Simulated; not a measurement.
# Li2Zn2P, a composed functional: a self-consistent calculation at fixed positions

Program: an electronic-structure code (development build), plane waves with its own PAW datasets. The cell is a crystal's, with a point defect. It was generated, and needn't be a real material.

## Input

Lengths are in Å, energies in eV and positions fractional. Keys for the starting density, mixing and convergence are left out.

```yaml
crystal:
  lattice:
    - [-2.901443, 5.658087, 2.910529]
    - [2.680064, -0.01131, 2.71177]
    - [2.777099, 2.821045, -0.108345]
  atoms:
    - { symbol: Li, position: [0.382168, 0.090311, 0.761574] }
    - { symbol: Li, position: [0.871644, 0.634451, 0.732355] }
    - { symbol: Zn, position: [0.107974, 0.339971, 0.315143] }
    - { symbol: Zn, position: [0.664288, 0.950053, 0.21022] }
    - { symbol: P, position: [0.009777, 0.040883, 0.048211] }
kpoints:
  mp_grid: { grid: [2, 3, 3], shift: [0, 0, 0] }
magnetization:
  spin_polarized: false
scf:
  occupations: { method: fermi_dirac }
hamiltonian:
  pseudopotentials: { kind: paw }
  xc:
    exchange: hjs_pbesol
    correlation: pbesol
    exx: { coeff: 0.3, omega: 0.171 }
basis:
  ecutwfc: 420
```

## Result

The hybrid ran on the mesh above. Its free energy and density were then corrected to a 3×5×5 mesh, by adding the change that a PBEsol run showed between the two meshes.

- Free energy: -7741.6894 eV per cell, -1548.3379 eV per atom (its zero depends on the PAW datasets)
- Valence electrons: 35
- k-points at the start of the run: 10
- Spin: not polarised

Electrons near each atom are the smooth valence density's integral over a sphere (radii in Å: Li 1.40, Zn 1.40, P 1.39). The spheres may overlap, only waves up to 11 Å⁻¹ are summed, and the values aren't ionic charges.

| Atom | Electrons |
|---|---|
| Li 1 | 2.58 |
| Li 2 | 3.12 |
| Zn 3 | 11.51 |
| Zn 4 | 11.16 |
| P 5 | 4.95 |

Long-wave Fourier components of the smooth valence density, as its integral over the cell times exp(-iG·r), in electrons:

| h k l | d, Å | Re | Im |
|---|---|---|---|
| 1 0 0 | 6.649 | 6.81 | 2.45 |
| 1 0 1 | 3.425 | 0.21 | 1.03 |
| 2 0 0 | 3.325 | 0.10 | -12.9 |
| 0 1 0 | 3.325 | 6.22 | -4.92 |
| 0 0 1 | 3.321 | 0.68 | -13.6 |
| 0 1 1 | 3.289 | 1.47 | -1.33 |
| 1 -1 0 | 3.170 | 0.67 | 13.8 |
| 1 1 1 | 3.153 | 6.58 | 11.4 |
| 2 0 1 | 2.828 | -17.9 | 2.82 |
| 1 1 0 | 2.810 | -15.8 | 1.96 |
| 1 -1 -1 | 2.778 | -17.9 | -1.03 |
| 1 0 -1 | 2.660 | -4.30 | 5.51 |
| 2 -1 0 | 2.550 | 1.57 | 0.67 |
| 2 1 1 | 2.548 | -1.43 | 4.33 |

This state isn't known to be the ground state.
